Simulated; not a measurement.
# K2Cu2Se8Sm4, PBE: a self-consistent calculation at fixed positions

Program: an electronic-structure code (development build), plane waves with its own PAW datasets. The cell is a known structure type with other elements put in, at an estimated volume. It was generated, and needn't be a real material.

## Input

Lengths are in Å, energies in eV and positions fractional. Keys for the starting density, mixing and convergence are left out.

```yaml
crystal:
  lattice:
    - [4.136001, 0.0, 0.0]
    - [2.068, -7.072943, 0.0]
    - [0.0, 0.0, -14.275402]
  atoms:
    - { symbol: K, position: [0.10941, 0.78118, 0.75] }
    - { symbol: K, position: [0.89059, 0.21882, 0.25] }
    - { symbol: Cu, position: [0.83772, 0.32456, 0.75] }
    - { symbol: Cu, position: [0.16228, 0.67544, 0.25] }
    - { symbol: Se, position: [0.43016, 0.13968, 0.75] }
    - { symbol: Se, position: [0.56984, 0.86032, 0.25] }
    - { symbol: Se, position: [0.0, 0.0, 0.0] }
    - { symbol: Se, position: [0.0, 0.0, 0.5] }
    - { symbol: Sm, position: [0.36564, 0.26872, 0.93742] }
    - { symbol: Sm, position: [0.63436, 0.73128, 0.43742] }
    - { symbol: Sm, position: [0.63436, 0.73128, 0.06258] }
    - { symbol: Sm, position: [0.36564, 0.26872, 0.56258] }
    - { symbol: Se, position: [0.26338, 0.47324, 0.38842] }
    - { symbol: Se, position: [0.73662, 0.52676, 0.88842] }
    - { symbol: Se, position: [0.73662, 0.52676, 0.61158] }
    - { symbol: Se, position: [0.26338, 0.47324, 0.11158] }
kpoints:
  mp_grid: { grid: [5, 3, 2], shift: [0.5, 0.0, 0.0] }
magnetization:
  spin_polarized: false
scf:
  occupations: { method: fermi_dirac, width: 0.0397 }
  lower_state_search: "off"
hamiltonian:
  pseudopotentials: { kind: paw }
  xc: pbe
basis:
  ecutwfc: 420
```

## Result

- Free energy: -93060.9335 eV per cell, -5816.3083 eV per atom (its zero depends on the PAW datasets)
- Energy extrapolated to zero smearing: -93060.6540 eV per cell
- Valence electrons: 248
- k-points at the start of the run: 16
- Spin: not polarised

Electrons near each atom are the smooth valence density's integral over a sphere (radii in Å: K 1.40, Cu 1.40, Se 1.40, Sm 1.40). The spheres may overlap, only waves up to 11 Å⁻¹ are summed, and the values aren't ionic charges.

| Atom | Electrons |
|---|---|
| K 1 | 7.81 |
| K 2 | 7.81 |
| Cu 3 | 18.59 |
| Cu 4 | 18.59 |
| Se 5 | 15.16 |
| Se 6 | 15.16 |
| Se 7 | 15.07 |
| Se 8 | 15.07 |
| Sm 9 | 13.69 |
| Sm 10 | 13.69 |
| Sm 11 | 13.69 |
| Sm 12 | 13.69 |
| Se 13 | 15.14 |
| Se 14 | 15.14 |
| Se 15 | 15.14 |
| Se 16 | 15.14 |

Long-wave Fourier components of the smooth valence density, as its integral over the cell times exp(-iG·r), in electrons:

| h k l | d, Å | Re | Im |
|---|---|---|---|
| 0 0 2 | 7.138 | -2.23 | 0.00 |
| 0 1 0 | 7.073 | -29.6 | 0.00 |
| 0 1 1 | 6.338 | 53.4 | 0.00 |
| 0 1 -1 | 6.338 | -53.4 | 0.00 |
| 0 1 2 | 5.024 | 9.40 | 0.00 |
| 0 1 -2 | 5.024 | 9.40 | 0.00 |
| 1 0 0 | 3.970 | -4.00 | 0.00 |
| 1 1 0 | 3.970 | -4.00 | 0.00 |
| 0 1 3 | 3.948 | -3.84 | 0.00 |
| 0 1 -3 | 3.948 | 3.84 | 0.00 |
| 1 0 1 | 3.825 | -28.9 | 0.00 |
| 1 0 -1 | 3.825 | 28.9 | 0.00 |
| 1 1 1 | 3.825 | 28.9 | 0.00 |
| 1 1 -1 | 3.825 | -28.9 | 0.00 |

This state isn't known to be the ground state.
